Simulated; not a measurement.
# Te2TiN2, HSE06: a self-consistent calculation at fixed positions

Program: an electronic-structure code (development build), plane waves with its own PAW datasets. The cell is a known structure type with other elements put in, at an estimated volume. It was generated, and needn't be a real material.

## Input

Lengths are in Å, energies in eV and positions fractional. Keys for the starting density, mixing and convergence are left out.

```yaml
crystal:
  lattice:
    - [0.0, 4.019932, 0.0]
    - [4.019932, 0.0, 0.0]
    - [2.009966, 2.009966, -6.319871]
  atoms:
    - { symbol: Te, position: [0.3443, 0.3443, 0.3114] }
    - { symbol: Te, position: [0.6557, 0.6557, 0.6886] }
    - { symbol: Ti, position: [0.0, 0.0, 0.0], spin: 1.0 }
    - { symbol: "N", position: [0.1411, 0.1411, 0.7178] }
    - { symbol: "N", position: [0.8589, 0.8589, 0.2822] }
kpoints:
  mp_grid: { grid: [3, 3, 2], shift: [0, 0, 0] }
magnetization:
  spin_polarized: true
scf:
  occupations: { method: fermi_dirac }
hamiltonian:
  pseudopotentials: { kind: paw }
  xc: hse06
basis:
  ecutwfc: 420
```

## Result

The hybrid ran on the mesh above. Its free energy and density were then corrected to a 5×5×3 mesh, by adding the change that a PBE run showed between the two meshes.

- Free energy: -17228.6250 eV per cell, -3445.7250 eV per atom (its zero depends on the PAW datasets)
- Valence electrons: 54
- k-points at the start of the run: 8
- Spin: collinear
- Total spin moment of the cell: about -0.9 μB

Electrons near each atom are the smooth valence density's integral over a sphere (radii in Å: Te 1.40, Ti 1.40, N 1.02). The spheres may overlap, only waves up to 11 Å⁻¹ are summed, and the values aren't ionic charges. The spin moments are the program's own, from other spheres that don't overlap.

| Atom | Electrons | Spin moment, μB |
|---|---|---|
| Te 1 | 13.75 | -0.18 |
| Te 2 | 13.75 | -0.18 |
| Ti 3 | 11.58 | -0.01 |
| N 4 | 4.69 | -0.09 |
| N 5 | 4.69 | -0.09 |

Long-wave Fourier components of the smooth valence density, as its integral over the cell times exp(-iG·r), in electrons:

| h k l | d, Å | Re | Im |
|---|---|---|---|
| 0 0 1 | 6.320 | -1.91 | 0.00 |
| 0 1 0 | 3.831 | 1.06 | 0.00 |
| 0 1 1 | 3.831 | 1.05 | 0.00 |
| 1 0 0 | 3.831 | 1.06 | 0.00 |
| 1 0 1 | 3.831 | 1.05 | 0.00 |
| 0 0 2 | 3.160 | -13.3 | 0.00 |
| 0 1 2 | 2.909 | 18.8 | 0.00 |
| 0 1 -1 | 2.909 | 18.8 | 0.00 |
| 1 0 2 | 2.909 | 18.8 | 0.00 |
| 1 0 -1 | 2.909 | 18.8 | 0.00 |
| 1 1 1 | 2.842 | 31.2 | 0.00 |
| 1 -1 0 | 2.842 | 31.2 | 0.00 |
| 1 1 0 | 2.592 | -0.77 | 0.00 |
| 1 1 2 | 2.592 | -0.78 | 0.00 |

This state isn't known to be the ground state. A hybrid can settle in a wrong state on a partly filled d or f shell, so these values are doubtful.
